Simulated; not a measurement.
# In2N2, a composed functional: a self-consistent calculation at fixed positions

Program: an electronic-structure code (development build), plane waves with its own PAW datasets. The cell is strained, with displaced atoms. It was generated, and needn't be a real material.

## Input

Lengths are in Å, energies in eV and positions fractional. Keys for the starting density, mixing and convergence are left out.

```yaml
crystal:
  lattice:
    - [3.40985, -0.00333, -0.030289]
    - [-1.707809, 2.965253, 0.042755]
    - [-0.048806, 0.051373, 5.621369]
  atoms:
    - { symbol: In, position: [0.356485, 0.668902, 0.019167] }
    - { symbol: In, position: [0.678023, 0.323763, 0.493832] }
    - { symbol: "N", position: [0.350499, 0.640215, 0.395606] }
    - { symbol: "N", position: [0.62989, 0.344228, 0.883398] }
kpoints:
  mp_grid: { grid: [6, 6, 3], shift: [0.0, 0.5, 0.0] }
magnetization:
  spin_polarized: false
scf:
  occupations: { method: fermi_dirac, width: 0.0856 }
  lower_state_search: "off"
hamiltonian:
  pseudopotentials: { kind: paw }
  xc: { exchange: { slater: 0.79, b88: 0.21 }, correlation: lda }
basis:
  ecutwfc: 420
```

## Result

- Free energy: -11759.2225 eV per cell, -2939.8056 eV per atom (its zero depends on the PAW datasets)
- Energy extrapolated to zero smearing: -11759.2223 eV per cell
- Valence electrons: 36
- k-points at the start of the run: 54
- Spin: not polarised

Electrons near each atom are the smooth valence density's integral over a sphere (radii in Å: In 1.40, N 1.02). The spheres may overlap, only waves up to 11 Å⁻¹ are summed, and the values aren't ionic charges.

| Atom | Electrons |
|---|---|
| In 1 | 11.99 |
| In 2 | 12.02 |
| N 3 | 5.01 |
| N 4 | 4.91 |

Long-wave Fourier components of the smooth valence density, as the integral over the cell of the density times exp(-iG·r), in electrons:

| h k l | d, Å | Re | Im |
|---|---|---|---|
| 0 0 1 | 5.620 | -0.26 | -1.40 |
| 0 1 0 | 2.963 | -11.2 | -0.36 |
| 1 -1 0 | 2.958 | -9.07 | 0.97 |
| 1 0 0 | 2.953 | -12.3 | 0.56 |
| 0 0 2 | 2.810 | 15.2 | 5.37 |
| 1 -1 -1 | 2.644 | -2.79 | 6.34 |
| 0 1 1 | 2.641 | 3.70 | 8.58 |
| 1 0 -1 | 2.621 | 2.12 | -7.88 |
| 1 0 1 | 2.608 | -4.68 | -7.18 |
| 0 1 -1 | 2.602 | -3.56 | 7.33 |
| 1 -1 1 | 2.591 | 5.93 | 7.20 |
| 1 -1 -2 | 2.062 | -6.59 | 1.60 |
| 0 1 2 | 2.058 | -3.53 | -2.09 |
| 1 0 -2 | 2.042 | -4.47 | 2.48 |

This state isn't known to be the ground state.
